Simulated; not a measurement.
# Sb2Ir, PBEsol with spin-orbit coupling: a self-consistent calculation at fixed positions

Program: an electronic-structure code (development build), plane waves with its own PAW datasets. The cell is a known structure type with other elements put in, at an estimated volume. It was generated, and needn't be a real material.

## Input

Lengths are in Å, energies in eV and positions fractional. Keys for the starting density, mixing and convergence are left out.

```yaml
crystal:
  lattice:
    - [1.90564711, 3.30067619, 0.0]
    - [-1.90564711, 3.30067619, 0.0]
    - [0.0, 0.0, 5.22429462]
  atoms:
    - { symbol: Sb, position: [0.3333, 0.3334, 0.7489] }
    - { symbol: Sb, position: [0.6667, 0.6666, 0.2511] }
    - { symbol: Ir, position: [0.0, 0.0, 0.0], spin: 1, spin_axis: [0.0, 0.0, 1.0] }
kpoints:
  mp_grid: { grid: [5, 5, 4], shift: [0.0, 0.0, 0.5] }
magnetization:
  noncollinear: true
  spin_orbit: true
scf:
  occupations: { method: gaussian, width: 0.0683 }
hamiltonian:
  pseudopotentials: { kind: paw_fr }
  xc: pbesol
basis:
  ecutwfc: 420
```

## Result

- Free energy: -24651.1422 eV per cell, -8217.0474 eV per atom (its zero depends on the PAW datasets)
- Energy extrapolated to zero smearing: -24651.1370 eV per cell
- Valence electrons: 47
- k-points at the start of the run: 30
- Spin: spinor wavefunctions, with every site's spin moment under 0.01 μB

Electrons near each atom are the smooth valence density's integral over a sphere (radii in Å: Sb 1.40, Ir 1.40). The spheres may overlap, only waves up to 11 Å⁻¹ are summed, and the values aren't ionic charges.

| Atom | Electrons |
|---|---|
| Sb 1 | 13.29 |
| Sb 2 | 13.29 |
| Ir 3 | 16.43 |

Long-wave Fourier components of the smooth valence density, as the integral over the cell of the density times exp(-iG·r), in electrons:

| h k l | d, Å | Re | Im |
|---|---|---|---|
| 0 0 1 | 5.224 | 13.9 | 0.00 |
| 0 1 0 | 3.301 | 1.39 | 0.00 |
| 1 1 0 | 3.301 | 1.40 | 0.00 |
| 1 0 0 | 3.301 | 1.40 | 0.00 |
| 0 1 1 | 2.790 | 23.7 | 0.00 |
| 0 1 -1 | 2.790 | -5.10 | 0.00 |
| 1 0 1 | 2.790 | 23.7 | 0.00 |
| 1 0 -1 | 2.790 | -5.10 | 0.00 |
| 1 1 1 | 2.790 | -5.10 | 0.00 |
| 1 1 -1 | 2.790 | 23.7 | 0.00 |
| 0 0 2 | 2.612 | -7.11 | 0.00 |
| 0 1 2 | 2.048 | 11.7 | 0.00 |
| 0 1 -2 | 2.048 | 12.1 | 0.00 |
| 1 0 2 | 2.048 | 11.7 | 0.00 |

This state isn't known to be the ground state.
